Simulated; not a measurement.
# O8P2Cl2Cd4, PBE: a self-consistent calculation at fixed positions

Program: an electronic-structure code (development build), plane waves with its own PAW datasets. The cell is a known structure type with other elements put in, at an estimated volume. It was generated, and needn't be a real material.

## Input

Lengths are in Å, energies in eV and positions fractional. Keys for the starting density, mixing and convergence are left out.

```yaml
crystal:
  lattice:
    - [-13.616073, 0.0, 0.0]
    - [0.0, 0.0, 4.773682]
    - [0.0, 4.367315, 2.386841]
  atoms:
    - { symbol: O, position: [0.838, 0.296, 0.6] }
    - { symbol: O, position: [0.162, 0.896, 0.4] }
    - { symbol: O, position: [0.662, 0.296, 0.6] }
    - { symbol: O, position: [0.338, 0.896, 0.4] }
    - { symbol: O, position: [0.75, 0.945, 0.074] }
    - { symbol: O, position: [0.25, 0.019, 0.926] }
    - { symbol: P, position: [0.75, 0.043, 0.73] }
    - { symbol: P, position: [0.25, 0.773, 0.27] }
    - { symbol: Cl, position: [0.0, 0.5, 0.0] }
    - { symbol: Cl, position: [0.5, 0.5, 0.0] }
    - { symbol: O, position: [0.75, 0.767, 0.652] }
    - { symbol: O, position: [0.25, 0.419, 0.348] }
    - { symbol: Cd, position: [0.8864, 0.8089, 0.3822] }
    - { symbol: Cd, position: [0.1136, 0.1911, 0.6178] }
    - { symbol: Cd, position: [0.6136, 0.8089, 0.3822] }
    - { symbol: Cd, position: [0.3864, 0.1911, 0.6178] }
kpoints:
  mp_grid: { grid: [2, 4, 4], shift: [0.0, 0.0, 0.0] }
magnetization:
  spin_polarized: false
scf:
  occupations: { method: fermi_dirac }
  lower_state_search: "off"
hamiltonian:
  pseudopotentials: { kind: paw }
  xc: pbe
basis:
  ecutwfc: 420
```

## Result

- Free energy: -41228.3597 eV per cell, -2576.7725 eV per atom (its zero depends on the PAW datasets)
- Energy extrapolated to zero smearing: -41228.3414 eV per cell
- Valence electrons: 152
- k-points at the start of the run: 14
- Spin: not polarised

Electrons near each atom are the smooth valence density's integral over a sphere (radii in Å: O 0.95, P 1.39, Cl 1.28, Cd 1.40). The spheres may overlap, only waves up to 11 Å⁻¹ are summed, and the values aren't ionic charges.

| Atom | Electrons |
|---|---|
| O 1 | 5.78 |
| O 2 | 5.78 |
| O 3 | 5.78 |
| O 4 | 5.78 |
| O 5 | 5.86 |
| O 6 | 5.86 |
| P 7 | 9.13 |
| P 8 | 9.13 |
| Cl 9 | 6.09 |
| Cl 10 | 6.09 |
| O 11 | 5.87 |
| O 12 | 5.87 |
| Cd 13 | 18.44 |
| Cd 14 | 18.44 |
| Cd 15 | 18.44 |
| Cd 16 | 18.44 |

Long-wave Fourier components of the smooth valence density, as its integral over the cell times exp(-iG·r), in electrons:

| h k l | d, Å | Re | Im |
|---|---|---|---|
| 2 0 0 | 6.808 | -18.6 | 0.00 |
| 0 0 1 | 4.367 | -51.9 | 0.00 |
| 0 1 0 | 4.189 | 27.3 | 1.89 |
| 0 1 1 | 4.189 | 27.3 | 1.89 |
| 1 0 1 | 4.159 | 8.44 | 0.00 |
| 1 0 -1 | 4.159 | -8.44 | 0.00 |
| 1 1 0 | 4.004 | -30.9 | -2.82 |
| 1 1 1 | 4.004 | 30.9 | 2.82 |
| 1 -1 0 | 4.004 | 30.9 | -2.82 |
| 1 -1 -1 | 4.004 | -30.9 | 2.82 |
| 2 0 1 | 3.676 | 7.20 | 0.00 |
| 2 0 -1 | 3.676 | 7.20 | 0.00 |
| 2 1 0 | 3.568 | -15.9 | -3.51 |
| 2 1 1 | 3.568 | -15.9 | -3.51 |

This state isn't known to be the ground state.
